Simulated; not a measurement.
# O2S6Na6P2, PBE: a self-consistent calculation at fixed positions

Program: an electronic-structure code (development build), plane waves with its own PAW datasets. The cell matches entry 1533013 of the Crystallography Open Database, at 1.027 times its volume per atom.

## Input

Lengths are in Å, energies in eV and positions fractional. Keys for the starting density, mixing and convergence are left out.

```yaml
crystal:
  lattice:
    - [4.798009, 5.825062, 0.0]
    - [4.798009, -5.825062, 0.0]
    - [0.0, 0.0, -5.985643]
  atoms:
    - { symbol: O, position: [0.803, 0.197, 0.3886] }
    - { symbol: O, position: [0.197, 0.803, 0.8886] }
    - { symbol: S, position: [0.6191, 0.3809, 0.7279] }
    - { symbol: S, position: [0.3809, 0.6191, 0.2279] }
    - { symbol: Na, position: [0.315, 0.0834, 0.7505] }
    - { symbol: Na, position: [0.685, 0.9166, 0.2505] }
    - { symbol: Na, position: [0.9166, 0.685, 0.7505] }
    - { symbol: Na, position: [0.0834, 0.315, 0.2505] }
    - { symbol: S, position: [0.6894, 0.9548, 0.7747] }
    - { symbol: S, position: [0.3106, 0.0452, 0.2747] }
    - { symbol: S, position: [0.0452, 0.3106, 0.7747] }
    - { symbol: S, position: [0.9548, 0.6894, 0.2747] }
    - { symbol: P, position: [0.794, 0.206, 0.645] }
    - { symbol: P, position: [0.206, 0.794, 0.145] }
    - { symbol: Na, position: [0.3684, 0.6316, 0.7062] }
    - { symbol: Na, position: [0.6316, 0.3684, 0.2062] }
kpoints:
  mp_grid: { grid: [3, 3, 3], shift: [0.5, 0.5, 0.0] }
magnetization:
  spin_polarized: false
scf:
  occupations: { method: fermi_dirac }
  lower_state_search: "off"
hamiltonian:
  pseudopotentials: { kind: paw }
  xc: pbe
basis:
  ecutwfc: 420
```

## Result

- Free energy: -16991.9032 eV per cell, -1061.9940 eV per atom (its zero depends on the PAW datasets)
- Energy extrapolated to zero smearing: -16991.9032 eV per cell
- Valence electrons: 112
- k-points at the start of the run: 8
- Spin: not polarised

Electrons near each atom are the smooth valence density's integral over a sphere (radii in Å: O 0.95, S 1.32, Na 1.40, P 1.39). The spheres may overlap, only waves up to 11 Å⁻¹ are summed, and the values aren't ionic charges.

| Atom | Electrons |
|---|---|
| O 1 | 5.88 |
| O 2 | 5.88 |
| S 3 | 5.45 |
| S 4 | 5.45 |
| Na 5 | 8.29 |
| Na 6 | 8.29 |
| Na 7 | 8.29 |
| Na 8 | 8.29 |
| S 9 | 5.46 |
| S 10 | 5.46 |
| S 11 | 5.46 |
| S 12 | 5.46 |
| P 13 | 6.52 |
| P 14 | 6.52 |
| Na 15 | 8.26 |
| Na 16 | 8.26 |

Long-wave Fourier components of the smooth valence density, as the integral over the cell of the density times exp(-iG·r), in electrons:

| h k l | d, Å | Re | Im |
|---|---|---|---|
| 0 1 0 | 7.407 | 1.10 | 0.00 |
| 1 0 0 | 7.407 | 1.10 | 0.00 |
| 1 -1 0 | 5.825 | -13.9 | 0.00 |
| 1 1 0 | 4.798 | 5.63 | 0.00 |
| 0 1 1 | 4.655 | -7.67 | 8.29 |
| 0 1 -1 | 4.655 | 7.67 | 8.29 |
| 1 0 1 | 4.655 | 7.67 | -8.29 |
| 1 0 -1 | 4.655 | -7.67 | -8.29 |
| 1 -1 1 | 4.175 | 9.51 | -7.29 |
| 1 -1 -1 | 4.175 | -9.51 | -7.29 |
| 0 2 0 | 3.703 | -14.2 | 0.00 |
| 2 0 0 | 3.703 | -14.2 | 0.00 |
| 1 -2 0 | 3.600 | -5.93 | 0.00 |
| 2 -1 0 | 3.600 | -5.93 | 0.00 |

This state isn't known to be the ground state.
